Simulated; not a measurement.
# Sb8KRu4, r2SCAN: a self-consistent calculation at fixed positions

Program: an electronic-structure code (development build), plane waves with its own PAW datasets. The cell is a known structure type with other elements put in, at an estimated volume. It was generated, and needn't be a real material.

## Input

Lengths are in Å, energies in eV and positions fractional. Keys for the starting density, mixing and convergence are left out.

```yaml
crystal:
  lattice:
    - [0.0, 0.0, 3.98871177]
    - [6.30451211, -6.30451211, 1.99435639]
    - [6.30451211, 6.30451211, -1.99435639]
  atoms:
    - { symbol: Sb, position: [0.1578, 0.388, 0.7036] }
    - { symbol: Sb, position: [0.5458, 0.2964, 0.388] }
    - { symbol: Sb, position: [0.8422, 0.612, 0.2964] }
    - { symbol: Sb, position: [0.4542, 0.7036, 0.612] }
    - { symbol: K, position: [0.5, 0.0, 0.0] }
    - { symbol: Ru, position: [0.1677, 0.1825, 0.5179] }
    - { symbol: Ru, position: [0.3502, 0.4821, 0.1825] }
    - { symbol: Ru, position: [0.8323, 0.8175, 0.4821] }
    - { symbol: Ru, position: [0.6498, 0.5179, 0.8175] }
    - { symbol: Sb, position: [0.1985, 0.9493, 0.3463] }
    - { symbol: Sb, position: [0.1478, 0.6537, 0.9493] }
    - { symbol: Sb, position: [0.8015, 0.0507, 0.6537] }
    - { symbol: Sb, position: [0.8522, 0.3463, 0.0507] }
kpoints:
  mp_grid: { grid: [5, 2, 2], shift: [0.0, 0.0, 0.0] }
magnetization:
  spin_polarized: false
scf:
  occupations: { method: fermi_dirac }
  lower_state_search: "off"
hamiltonian:
  pseudopotentials: { kind: paw }
  xc: r2scan
basis:
  ecutwfc: 500
```

## Result

- Free energy: -77097.6717 eV per cell, -5930.5901 eV per atom (its zero depends on the PAW datasets)
- Energy extrapolated to zero smearing: -77097.5483 eV per cell
- Valence electrons: 193
- k-points at the start of the run: 12
- Spin: not polarised

Electrons near each atom are the smooth valence density's integral over a sphere (radii in Å: Sb 1.40, K 1.40, Ru 1.40). The spheres may overlap, only waves up to 11 Å⁻¹ are summed, and the values aren't ionic charges.

| Atom | Electrons |
|---|---|
| Sb 1 | 13.28 |
| Sb 2 | 13.29 |
| Sb 3 | 13.28 |
| Sb 4 | 13.29 |
| K 5 | 7.83 |
| Ru 6 | 15.65 |
| Ru 7 | 15.65 |
| Ru 8 | 15.65 |
| Ru 9 | 15.65 |
| Sb 10 | 13.23 |
| Sb 11 | 13.23 |
| Sb 12 | 13.23 |
| Sb 13 | 13.23 |

Long-wave Fourier components of the smooth valence density, as its integral over the cell times exp(-iG·r), in electrons:

| h k l | d, Å | Re | Im |
|---|---|---|---|
| 0 0 1 | 8.916 | -27.9 | 0.00 |
| 0 1 0 | 8.916 | -27.9 | 0.00 |
| 0 1 1 | 6.304 | -32.4 | 0.00 |
| 0 1 -1 | 6.304 | -32.4 | 0.00 |
| 0 0 2 | 4.458 | 9.36 | 0.00 |
| 0 2 0 | 4.458 | 9.36 | 0.00 |
| 0 1 -2 | 3.987 | 38.3 | 0.00 |
| 0 1 2 | 3.987 | 16.0 | 0.00 |
| 0 2 1 | 3.987 | 38.3 | 0.00 |
| 0 2 -1 | 3.987 | 16.0 | 0.00 |
| 1 0 -1 | 3.803 | 2.66 | 0.00 |
| 1 0 0 | 3.803 | 2.66 | 0.00 |
| 1 1 0 | 3.803 | 2.67 | 0.00 |
| 1 1 -1 | 3.803 | 2.66 | 0.00 |

This state isn't known to be the ground state.
